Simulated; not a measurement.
# Ni2F4, r2SCAN +U: a self-consistent calculation at fixed positions

Program: an electronic-structure code (development build), plane waves with its own PAW datasets. The cell is a known structure type with other elements put in, then strained and with its atoms displaced. It was generated, and needn't be a real material.

## Input

Lengths are in Å, energies in eV and positions fractional. Keys for the starting density, mixing and convergence are left out.

```yaml
crystal:
  lattice:
    - [4.41913, -0.039201, 0.007464]
    - [-0.038774, 4.4733, -0.007406]
    - [-0.365902, -0.002086, 3.340104]
  atoms:
    - { symbol: Ni, position: [0.998353, 0.007731, 0.009285] }
    - { symbol: Ni, position: [0.493171, 0.50373, 0.515837] }
    - { symbol: F, position: [0.291569, 0.302339, 0.035797] }
    - { symbol: F, position: [0.201848, 0.797897, 0.449317] }
    - { symbol: F, position: [0.695217, 0.700283, 0.954653] }
    - { symbol: F, position: [0.804315, 0.200955, 0.546081] }
kpoints:
  mp_grid: { grid: [4, 4, 5], shift: [0.0, 0.5, 0.5] }
magnetization:
  spin_polarized: true
scf:
  occupations: { method: fermi_dirac }
hamiltonian:
  pseudopotentials: { kind: paw }
  xc: r2scan
  hubbard:
    projectors: all-electron-ortho-atomic
    sites: [{ species: Ni, l: d, u_eff: 3.9 }]
basis:
  ecutwfc: 500
```

## Result

- Free energy: -14929.8183 eV per cell, -2488.3030 eV per atom (its zero depends on the PAW datasets)
- Energy extrapolated to zero smearing: -14929.8183 eV per cell
- Valence electrons: 64
- k-points at the start of the run: 40
- Spin: collinear
- Total spin moment of the cell: about 0.0 μB

Electrons near each atom are the smooth valence density's integral over a sphere (radii in Å: Ni 1.38, F 0.96). The spheres may overlap, only waves up to 11 Å⁻¹ are summed, and the values aren't ionic charges. The spin moments are the program's own, from other spheres that don't overlap.

| Atom | Electrons | Spin moment, μB |
|---|---|---|
| Ni 1 | 17.90 | -1.70 |
| Ni 2 | 17.79 | 1.71 |
| F 3 | 6.81 | 0.01 |
| F 4 | 6.81 | -0.01 |
| F 5 | 6.81 | 0.02 |
| F 6 | 6.79 | -0.02 |

Long-wave Fourier components of the smooth valence density, as its integral over the cell times exp(-iG·r), in electrons:

| h k l | d, Å | Re | Im |
|---|---|---|---|
| 0 1 0 | 4.473 | -0.20 | -0.33 |
| 1 0 0 | 4.393 | 0.25 | -0.73 |
| 0 0 1 | 3.341 | 0.20 | 0.75 |
| 1 -1 0 | 3.162 | 29.4 | 2.49 |
| 1 1 0 | 3.107 | 29.2 | -0.74 |
| 1 0 -1 | 2.808 | 25.2 | 2.75 |
| 0 1 -1 | 2.681 | 18.8 | 1.18 |
| 0 1 1 | 2.672 | 19.6 | -3.04 |
| 1 0 1 | 2.532 | 13.5 | -1.63 |
| 1 -1 -1 | 2.388 | 18.3 | -0.74 |
| 1 1 -1 | 2.369 | -17.8 | -0.93 |
| 0 2 0 | 2.236 | 8.25 | -1.58 |
| 1 -1 1 | 2.215 | 13.9 | 1.04 |
| 2 0 0 | 2.197 | 8.27 | 0.87 |

This state isn't known to be the ground state.
